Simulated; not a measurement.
# S4GeHgAl2, a composed functional: a self-consistent calculation at fixed positions

Program: an electronic-structure code (development build), plane waves with its own PAW datasets. The cell is a known structure type with other elements put in, at an estimated volume. It was generated, and needn't be a real material.

## Input

Lengths are in Å, energies in eV and positions fractional. Keys for the starting density, mixing and convergence are left out.

```yaml
crystal:
  lattice:
    - [0.0, 5.480492, 0.0]
    - [5.480492, 0.0, 0.0]
    - [2.740246, 2.740246, -5.26461]
  atoms:
    - { symbol: S, position: [0.4, 0.4, 0.7358] }
    - { symbol: S, position: [0.6, 0.1358, 0.2642] }
    - { symbol: S, position: [0.8642, 0.8642, 0.7358] }
    - { symbol: S, position: [0.1358, 0.6, 0.2642] }
    - { symbol: Ge, position: [0.5, 0.5, 0.0] }
    - { symbol: Hg, position: [0.0, 0.0, 0.0] }
    - { symbol: Al, position: [0.75, 0.25, 0.5] }
    - { symbol: Al, position: [0.25, 0.75, 0.5] }
kpoints:
  mp_grid: { grid: [4, 4, 4], shift: [0.0, 0.0, 0.5] }
magnetization:
  spin_polarized: false
scf:
  occupations: { method: fermi_dirac }
  lower_state_search: "off"
hamiltonian:
  pseudopotentials: { kind: paw }
  xc: { exchange: r2scan, correlation: pbe }
basis:
  ecutwfc: 500
```

## Result

- Free energy: -22832.7669 eV per cell, -2854.0959 eV per atom (its zero depends on the PAW datasets)
- Energy extrapolated to zero smearing: -22832.7009 eV per cell
- Valence electrons: 64
- k-points at the start of the run: 11
- Spin: not polarised

Electrons near each atom are the smooth valence density's integral over a sphere (radii in Å: S 1.32, Ge 1.40, Hg 1.40, Al 1.40). The spheres may overlap, only waves up to 11 Å⁻¹ are summed, and the values aren't ionic charges.

| Atom | Electrons |
|---|---|
| S 1 | 5.61 |
| S 2 | 5.61 |
| S 3 | 5.61 |
| S 4 | 5.61 |
| Ge 5 | 13.37 |
| Hg 6 | 18.76 |
| Al 7 | 2.33 |
| Al 8 | 2.33 |

Long-wave Fourier components of the smooth valence density, as its integral over the cell times exp(-iG·r), in electrons:

| h k l | d, Å | Re | Im |
|---|---|---|---|
| 0 0 1 | 5.265 | 23.9 | 0.00 |
| 0 1 0 | 4.861 | 3.33 | 0.00 |
| 0 1 1 | 4.861 | 3.33 | 0.00 |
| 1 0 0 | 4.861 | 3.33 | 0.00 |
| 1 0 1 | 4.861 | 3.33 | 0.00 |
| 1 1 1 | 3.875 | 24.1 | 0.00 |
| 1 -1 0 | 3.875 | 24.1 | 0.00 |
| 1 1 0 | 3.121 | 23.7 | 11.1 |
| 1 1 2 | 3.121 | 23.7 | -11.1 |
| 1 -1 1 | 3.121 | 23.7 | 11.1 |
| 1 -1 -1 | 3.121 | 23.7 | -11.1 |
| 0 1 2 | 2.956 | 3.74 | 0.00 |
| 0 1 -1 | 2.956 | 3.74 | 0.00 |
| 1 0 2 | 2.956 | 3.74 | 0.00 |

This state isn't known to be the ground state.
